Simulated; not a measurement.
# Co12C4, r2SCAN: a self-consistent calculation at fixed positions

Program: an electronic-structure code (development build), plane waves with its own PAW datasets. The cell is a known structure type with other elements put in, then strained and with its atoms displaced. It was generated, and needn't be a real material.

## Input

Lengths are in Å, energies in eV and positions fractional. Keys for the starting density, mixing and convergence are left out.

```yaml
crystal:
  lattice:
    - [4.98285, 0.005487, 0.007692]
    - [0.007269, 6.623225, -0.043023]
    - [0.006829, -0.028828, 4.372259]
  atoms:
    - { symbol: Co, position: [0.177578, 0.068349, 0.365991] }
    - { symbol: Co, position: [0.325639, 0.943882, 0.847406] }
    - { symbol: Co, position: [0.697798, 0.450622, 0.196745] }
    - { symbol: Co, position: [0.817639, 0.604372, 0.658105] }
    - { symbol: Co, position: [0.785372, 0.991173, 0.697513] }
    - { symbol: Co, position: [0.704285, 0.068932, 0.15535] }
    - { symbol: Co, position: [0.318949, 0.521536, 0.815748] }
    - { symbol: Co, position: [0.169343, 0.46527, 0.305657] }
    - { symbol: Co, position: [0.041964, 0.223826, 0.896605] }
    - { symbol: Co, position: [0.417972, 0.751866, 0.353618] }
    - { symbol: Co, position: [0.5339, 0.210054, 0.636519] }
    - { symbol: Co, position: [0.979693, 0.738105, 0.19529] }
    - { symbol: C, position: [0.898644, 0.247374, 0.428686] }
    - { symbol: C, position: [0.627357, 0.711068, 0.960832] }
    - { symbol: C, position: [0.420117, 0.25938, 0.062709] }
    - { symbol: C, position: [0.094942, 0.780427, 0.530741] }
kpoints:
  mp_grid: { grid: [4, 3, 4], shift: [0.0, 0.0, 0.5] }
magnetization:
  spin_polarized: false
scf:
  occupations: { method: fermi_dirac }
  lower_state_search: "off"
hamiltonian:
  pseudopotentials: { kind: paw }
  xc: r2scan
basis:
  ecutwfc: 500
```

## Result

- Free energy: -62573.3166 eV per cell, -3910.8323 eV per atom (its zero depends on the PAW datasets)
- Energy extrapolated to zero smearing: -62572.8838 eV per cell
- Valence electrons: 220
- k-points at the start of the run: 24
- Spin: not polarised

Electrons near each atom are the smooth valence density's integral over a sphere (radii in Å: Co 1.39, C 1.06). The spheres may overlap, only waves up to 11 Å⁻¹ are summed, and the values aren't ionic charges.

| Atom | Electrons |
|---|---|
| Co 1 | 17.71 |
| Co 2 | 17.26 |
| Co 3 | 17.63 |
| Co 4 | 17.68 |
| Co 5 | 17.95 |
| Co 6 | 17.85 |
| Co 7 | 17.13 |
| Co 8 | 17.64 |
| Co 9 | 17.43 |
| Co 10 | 17.67 |
| Co 11 | 17.89 |
| Co 12 | 18.19 |
| C 13 | 4.02 |
| C 14 | 3.97 |
| C 15 | 3.92 |
| C 16 | 4.51 |

Long-wave Fourier components of the smooth valence density, as its integral over the cell times exp(-iG·r), in electrons:

| h k l | d, Å | Re | Im |
|---|---|---|---|
| 0 1 0 | 6.623 | 5.86 | -2.85 |
| 1 0 0 | 4.983 | 2.99 | -2.05 |
| 0 0 1 | 4.372 | -2.03 | -5.79 |
| 1 1 0 | 3.986 | 0.33 | 5.70 |
| 1 -1 0 | 3.978 | -6.98 | 1.88 |
| 0 1 -1 | 3.671 | -9.50 | -19.2 |
| 0 1 1 | 3.627 | 9.85 | 4.94 |
| 0 2 0 | 3.311 | 19.3 | -25.6 |
| 1 0 1 | 3.291 | 0.54 | -9.90 |
| 1 0 -1 | 3.281 | 5.96 | 12.7 |
| 1 -1 1 | 2.957 | -4.72 | 18.4 |
| 1 1 -1 | 2.954 | 8.20 | 5.04 |
| 1 1 1 | 2.938 | -1.63 | -9.37 |
| 1 -1 -1 | 2.927 | 5.83 | 2.43 |

This state isn't known to be the ground state.
